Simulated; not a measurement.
# GeP2O8Cs, r2SCAN: a self-consistent calculation at fixed positions

Program: an electronic-structure code (development build), plane waves with its own PAW datasets. The cell is a known structure type with other elements put in, then strained and with its atoms displaced. It was generated, and needn't be a real material.

## Input

Lengths are in Å, energies in eV and positions fractional. Keys for the starting density, mixing and convergence are left out.

```yaml
crystal:
  lattice:
    - [4.698792, 0.007655, 0.000564]
    - [-2.342767, 4.05423, -0.003397]
    - [0.001078, -0.00688, 8.992209]
  atoms:
    - { symbol: Ge, position: [0.9973, 0.998897, 0.493283] }
    - { symbol: P, position: [0.323051, 0.656631, 0.689981] }
    - { symbol: P, position: [0.673031, 0.327468, 0.309785] }
    - { symbol: O, position: [0.328746, 0.647239, 0.84813] }
    - { symbol: O, position: [0.657592, 0.324762, 0.147032] }
    - { symbol: O, position: [0.361745, 0.061655, 0.375844] }
    - { symbol: O, position: [0.952523, 0.303211, 0.367287] }
    - { symbol: O, position: [0.711573, 0.647365, 0.378559] }
    - { symbol: O, position: [0.649451, 0.934467, 0.627829] }
    - { symbol: O, position: [0.058578, 0.706029, 0.621371] }
    - { symbol: O, position: [0.292072, 0.340848, 0.626451] }
    - { symbol: Cs, position: [0.005894, 0.999302, 0.000932] }
kpoints:
  mp_grid: { grid: [5, 5, 2], shift: [0.0, 0.0, 0.0] }
magnetization:
  spin_polarized: false
scf:
  occupations: { method: cold, width: 0.0822 }
  lower_state_search: "off"
hamiltonian:
  pseudopotentials: { kind: paw }
  xc: r2scan
basis:
  ecutwfc: 500
```

## Result

- Free energy: -16059.0627 eV per cell, -1338.2552 eV per atom (its zero depends on the PAW datasets)
- Energy extrapolated to zero smearing: -16059.0641 eV per cell
- Valence electrons: 81
- k-points at the start of the run: 26
- Spin: not polarised

Electrons near each atom are the smooth valence density's integral over a sphere (radii in Å: Ge 1.40, P 1.39, O 0.95, Cs 1.40). The spheres may overlap, only waves up to 11 Å⁻¹ are summed, and the values aren't ionic charges.

| Atom | Electrons |
|---|---|
| Ge 1 | 14.14 |
| P 2 | 10.66 |
| P 3 | 10.78 |
| O 4 | 5.98 |
| O 5 | 5.93 |
| O 6 | 6.00 |
| O 7 | 6.03 |
| O 8 | 5.97 |
| O 9 | 5.92 |
| O 10 | 5.97 |
| O 11 | 5.94 |
| Cs 12 | 6.71 |

Long-wave Fourier components of the smooth valence density, as its integral over the cell times exp(-iG·r), in electrons:

| h k l | d, Å | Re | Im |
|---|---|---|---|
| 0 0 1 | 8.992 | -26.2 | -0.56 |
| 0 0 2 | 4.496 | 8.83 | 0.76 |
| 1 0 0 | 4.072 | 8.70 | -0.33 |
| 1 -1 0 | 4.061 | 8.88 | -0.09 |
| 0 1 0 | 4.058 | 7.97 | -0.54 |
| 1 0 -1 | 3.710 | -23.1 | 0.18 |
| 1 0 1 | 3.709 | 5.30 | -0.69 |
| 1 -1 1 | 3.702 | -22.8 | 0.85 |
| 0 1 -1 | 3.701 | 5.49 | 0.14 |
| 1 -1 -1 | 3.700 | 5.59 | -0.35 |
| 0 1 1 | 3.697 | -22.9 | -1.52 |
| 1 0 -2 | 3.019 | 13.5 | -0.78 |
| 1 0 2 | 3.017 | 15.7 | 1.30 |
| 1 -1 2 | 3.015 | 13.6 | -0.65 |

This state isn't known to be the ground state.
